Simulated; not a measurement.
# Y2Cl6, a composed functional: a self-consistent calculation at fixed positions

Program: an electronic-structure code (development build), plane waves with its own PAW datasets. The cell is a known structure type with other elements put in, at an estimated volume. It was generated, and needn't be a real material.

## Input

Lengths are in Å, energies in eV and positions fractional. Keys for the starting density, mixing and convergence are left out.

```yaml
crystal:
  lattice:
    - [3.726376, 6.454271, 0.0]
    - [-3.726376, 6.454271, 0.0]
    - [0.0, 0.0, 4.229522]
  atoms:
    - { symbol: "Y", position: [0.3333, 0.3334, 0.25] }
    - { symbol: "Y", position: [0.6666, 0.6667, 0.75] }
    - { symbol: Cl, position: [0.3882, 0.9136, 0.25] }
    - { symbol: Cl, position: [0.0864, 0.3018, 0.75] }
    - { symbol: Cl, position: [0.6982, 0.3882, 0.25] }
    - { symbol: Cl, position: [0.6118, 0.0864, 0.75] }
    - { symbol: Cl, position: [0.9136, 0.6982, 0.25] }
    - { symbol: Cl, position: [0.3018, 0.6118, 0.75] }
kpoints:
  mp_grid: { grid: [3, 3, 4], shift: [0.0, 0.0, 0.5] }
magnetization:
  spin_polarized: false
scf:
  occupations: { method: fermi_dirac, width: 0.0531 }
  lower_state_search: "off"
hamiltonian:
  pseudopotentials: { kind: paw }
  xc: { exchange: pbe, correlation: lda }
basis:
  ecutwfc: 420
```

## Result

- Free energy: -14389.4187 eV per cell, -1798.6773 eV per atom (its zero depends on the PAW datasets)
- Energy extrapolated to zero smearing: -14389.4187 eV per cell
- Valence electrons: 64
- k-points at the start of the run: 10
- Spin: not polarised

Electrons near each atom are the smooth valence density's integral over a sphere (radii in Å: Y 1.40, Cl 1.28). The spheres may overlap, only waves up to 11 Å⁻¹ are summed, and the values aren't ionic charges.

| Atom | Electrons |
|---|---|
| Y 1 | 8.59 |
| Y 2 | 8.59 |
| Cl 3 | 6.27 |
| Cl 4 | 6.27 |
| Cl 5 | 6.27 |
| Cl 6 | 6.27 |
| Cl 7 | 6.27 |
| Cl 8 | 6.27 |

Long-wave Fourier components of the smooth valence density, as the integral over the cell of the density times exp(-iG·r), in electrons:

| h k l | d, Å | Re | Im |
|---|---|---|---|
| 0 1 0 | 6.454 | -11.5 | 0.00 |
| 1 0 0 | 6.454 | -11.5 | 0.00 |
| 1 1 0 | 6.454 | -11.5 | 0.00 |
| 1 -1 0 | 3.726 | 2.45 | 0.01 |
| 1 2 0 | 3.726 | 2.45 | 0.00 |
| 2 1 0 | 3.726 | 2.44 | 0.00 |
| 0 1 1 | 3.538 | -3.35 | 0.00 |
| 0 1 -1 | 3.538 | 3.35 | 0.00 |
| 1 0 1 | 3.538 | -3.35 | 0.00 |
| 1 0 -1 | 3.538 | 3.35 | 0.00 |
| 1 1 1 | 3.538 | 3.35 | 0.00 |
| 1 1 -1 | 3.538 | -3.35 | 0.00 |
| 0 2 0 | 3.227 | -6.67 | 0.00 |
| 2 0 0 | 3.227 | -6.67 | 0.00 |

This state isn't known to be the ground state.
